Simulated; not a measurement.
# V2Te2, PBE +U: a self-consistent calculation at fixed positions

Program: an electronic-structure code (development build), plane waves with its own PAW datasets. The cell is a known structure type with other elements put in, at an estimated volume. It was generated, and needn't be a real material.

## Input

Lengths are in Å, energies in eV and positions fractional. Keys for the starting density, mixing and convergence are left out.

```yaml
crystal:
  lattice:
    - [5.78268438, 2.89134219, 2.89134219]
    - [2.89134219, 5.78268438, 2.89134219]
    - [2.89134219, 2.89134219, 5.78268438]
  atoms:
    - { symbol: V, position: [0.0, 0.0, 0.0], spin: 3.0 }
    - { symbol: V, position: [0.5, 0.5, 0.5], spin: -3.0 }
    - { symbol: Te, position: [0.25, 0.25, 0.25] }
    - { symbol: Te, position: [0.75, 0.75, 0.75] }
kpoints:
  mp_grid: { grid: [5, 5, 5], shift: [0.0, 0.0, 0.0] }
magnetization:
  spin_polarized: true
scf:
  occupations: { method: fermi_dirac }
hamiltonian:
  pseudopotentials: { kind: paw }
  xc: pbe
  hubbard:
    projectors: all-electron-ortho-atomic
    sites: [{ species: V, l: d, u_eff: 4.36 }]
basis:
  ecutwfc: 420
```

## Result

- Free energy: -19781.4877 eV per cell, -4945.3719 eV per atom (its zero depends on the PAW datasets)
- Energy extrapolated to zero smearing: -19781.4877 eV per cell
- Valence electrons: 58
- k-points at the start of the run: 19
- Spin: collinear
- Total spin moment of the cell: about 0.0 μB

Electrons near each atom are the smooth valence density's integral over a sphere (radii in Å: V 1.40, Te 1.40). The spheres may overlap, only waves up to 11 Å⁻¹ are summed, and the values aren't ionic charges. The spin moments are the program's own, from other spheres that don't overlap.

| Atom | Electrons | Spin moment, μB |
|---|---|---|
| V 1 | 11.77 | 2.80 |
| V 2 | 11.77 | -2.80 |
| Te 3 | 14.32 | 0.00 |
| Te 4 | 14.32 | 0.00 |

Long-wave Fourier components of the smooth valence density, as the integral over the cell of the density times exp(-iG·r), in electrons:

| h k l | d, Å | Re | Im |
|---|---|---|---|
| 0 1 1 | 3.339 | -2.77 | 0.00 |
| 1 0 1 | 3.339 | -2.77 | 0.00 |
| 1 1 0 | 3.339 | -2.77 | 0.00 |
| 2 2 2 | 3.339 | -2.74 | 0.00 |
| 1 1 2 | 2.891 | 34.4 | 0.00 |
| 1 2 1 | 2.891 | 34.4 | 0.00 |
| 2 1 1 | 2.891 | 34.4 | 0.00 |
| 3 3 2 | 2.045 | 24.2 | 0.00 |
| 0 1 -1 | 2.045 | 24.2 | 0.00 |
| 1 0 -1 | 2.045 | 24.2 | 0.00 |
| 1 -1 0 | 2.045 | 24.2 | 0.00 |
| 2 3 3 | 2.045 | 24.2 | 0.00 |
| 3 2 3 | 2.045 | 24.2 | 0.00 |
| 3 3 4 | 1.744 | 0.03 | 0.00 |

This state isn't known to be the ground state.
